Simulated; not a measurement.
# Co2Sb2S2, r2SCAN: a self-consistent calculation at fixed positions

Program: an electronic-structure code (development build), plane waves with its own PAW datasets. The cell is strained, with displaced atoms. It was generated, and needn't be a real material.

## Input

Lengths are in Å, energies in eV and positions fractional. Keys for the starting density, mixing and convergence are left out.

```yaml
crystal:
  lattice:
    - [4.940506, -0.065463, 0.006915]
    - [-0.078615, 5.899105, 0.040755]
    - [0.00512, 0.025127, 3.589622]
  atoms:
    - { symbol: Co, position: [0.270499, 0.018677, 0.962702] }
    - { symbol: Co, position: [0.705932, 0.466695, 0.55743] }
    - { symbol: Sb, position: [0.031859, 0.370635, 0.00764] }
    - { symbol: Sb, position: [0.954617, 0.869933, 0.537803] }
    - { symbol: S, position: [0.420026, 0.655155, 0.895463] }
    - { symbol: S, position: [0.50872, 0.126395, 0.411518] }
kpoints:
  mp_grid: { grid: [4, 3, 5], shift: [0.0, 0.0, 0.0] }
magnetization:
  spin_polarized: true
scf:
  occupations: { method: tetrahedron }
hamiltonian:
  pseudopotentials: { kind: paw }
  xc: r2scan
basis:
  ecutwfc: 500
```

## Result

- Free energy: -25073.6254 eV per cell, -4178.9376 eV per atom (its zero depends on the PAW datasets)
- Valence electrons: 76
- k-points at the start of the run: 31
- Spin: collinear, with every site's spin moment under 0.01 μB

Electrons near each atom are the smooth valence density's integral over a sphere (radii in Å: Co 1.39, Sb 1.40, S 1.32). The spheres may overlap, only waves up to 11 Å⁻¹ are summed, and the values aren't ionic charges.

| Atom | Electrons |
|---|---|
| Co 1 | 17.41 |
| Co 2 | 17.03 |
| Sb 3 | 13.26 |
| Sb 4 | 13.14 |
| S 5 | 5.46 |
| S 6 | 5.56 |

Long-wave Fourier components of the smooth valence density, as the integral over the cell of the density times exp(-iG·r), in electrons:

| h k l | d, Å | Re | Im |
|---|---|---|---|
| 0 1 0 | 5.897 | 0.86 | -4.48 |
| 1 0 0 | 4.939 | 8.87 | -1.35 |
| 1 -1 0 | 3.837 | 1.96 | -23.3 |
| 1 1 0 | 3.738 | 0.13 | -21.6 |
| 0 0 1 | 3.589 | 0.62 | 10.2 |
| 0 1 1 | 3.085 | 6.18 | -10.2 |
| 0 1 -1 | 3.047 | 11.9 | -6.82 |
| 0 2 0 | 2.949 | 21.6 | 14.7 |
| 1 0 1 | 2.908 | 1.17 | -28.3 |
| 1 0 -1 | 2.899 | 3.62 | -28.3 |
| 1 -1 -1 | 2.630 | -16.3 | 9.82 |
| 1 -1 1 | 2.613 | -3.75 | 15.6 |
| 1 1 1 | 2.604 | -9.32 | -10.4 |
| 1 1 -1 | 2.575 | -20.7 | -18.5 |

This state isn't known to be the ground state.
